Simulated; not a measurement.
# Ni2Mn6N2, a composed functional: a self-consistent calculation at fixed positions

Program: an electronic-structure code (development build), plane waves with its own PAW datasets. The cell is strained, with displaced atoms. It was generated, and needn't be a real material.

## Input

Lengths are in Å, energies in eV and positions fractional. Keys for the starting density, mixing and convergence are left out.

```yaml
crystal:
  lattice:
    - [7.707222, 0.165257, -0.200238]
    - [0.082629, 3.918255, 0.037467]
    - [-0.100119, 0.037467, 3.999236]
  atoms:
    - { symbol: Ni, position: [0.986017, 0.00774, 0.991232] }
    - { symbol: Ni, position: [0.507111, 0.017343, 0.022774] }
    - { symbol: Mn, position: [0.994503, 0.488311, 0.497872] }
    - { symbol: Mn, position: [0.49047, 0.511359, 0.478244] }
    - { symbol: Mn, position: [0.255912, 0.995359, 0.488012] }
    - { symbol: Mn, position: [0.759921, 0.996799, 0.499373] }
    - { symbol: Mn, position: [0.250428, 0.498266, 0.992639] }
    - { symbol: Mn, position: [0.746149, 0.481487, 0.01049] }
    - { symbol: "N", position: [0.242459, 0.493405, 0.485869] }
    - { symbol: "N", position: [0.749125, 0.494128, 0.489125] }
kpoints:
  mp_grid: { grid: [3, 5, 5], shift: [0.0, 0.0, 0.0] }
magnetization:
  spin_polarized: false
scf:
  occupations: { method: tetrahedron }
  lower_state_search: "off"
hamiltonian:
  pseudopotentials: { kind: paw }
  xc: { exchange: r2scan, correlation: pbesol }
basis:
  ecutwfc: 500
```

## Result

- Free energy: -35912.8164 eV per cell, -3591.2816 eV per atom (its zero depends on the PAW datasets)
- Valence electrons: 136
- k-points at the start of the run: 38
- Spin: not polarised

Electrons near each atom are the smooth valence density's integral over a sphere (radii in Å: Ni 1.38, Mn 1.40, N 1.02). The spheres may overlap, only waves up to 11 Å⁻¹ are summed, and the values aren't ionic charges.

| Atom | Electrons |
|---|---|
| Ni 1 | 17.46 |
| Ni 2 | 17.45 |
| Mn 3 | 15.00 |
| Mn 4 | 14.88 |
| Mn 5 | 14.79 |
| Mn 6 | 14.88 |
| Mn 7 | 14.70 |
| Mn 8 | 14.78 |
| N 9 | 5.19 |
| N 10 | 5.18 |

Long-wave Fourier components of the smooth valence density, as the integral over the cell of the density times exp(-iG·r), in electrons:

| h k l | d, Å | Re | Im |
|---|---|---|---|
| 1 0 0 | 7.694 | 0.14 | 1.90 |
| 0 0 1 | 3.995 | -1.39 | -4.98 |
| 0 1 0 | 3.915 | -1.22 | -3.66 |
| 2 0 0 | 3.847 | -1.43 | 5.01 |
| 1 0 -1 | 3.623 | -1.14 | -2.19 |
| 1 1 0 | 3.552 | 1.97 | 1.54 |
| 1 0 1 | 3.473 | -0.45 | 6.46 |
| 1 -1 0 | 3.430 | -1.04 | 2.99 |
| 2 0 -1 | 2.845 | 12.5 | -1.70 |
| 0 1 1 | 2.825 | 12.3 | -3.30 |
| 2 1 0 | 2.805 | 12.3 | 0.94 |
| 0 1 -1 | 2.768 | 12.5 | -3.79 |
| 2 0 1 | 2.702 | 12.0 | -3.87 |
| 2 -1 0 | 2.687 | 12.4 | 2.97 |

This state isn't known to be the ground state. Spin polarisation was switched off, and a magnetic state may lie much lower.
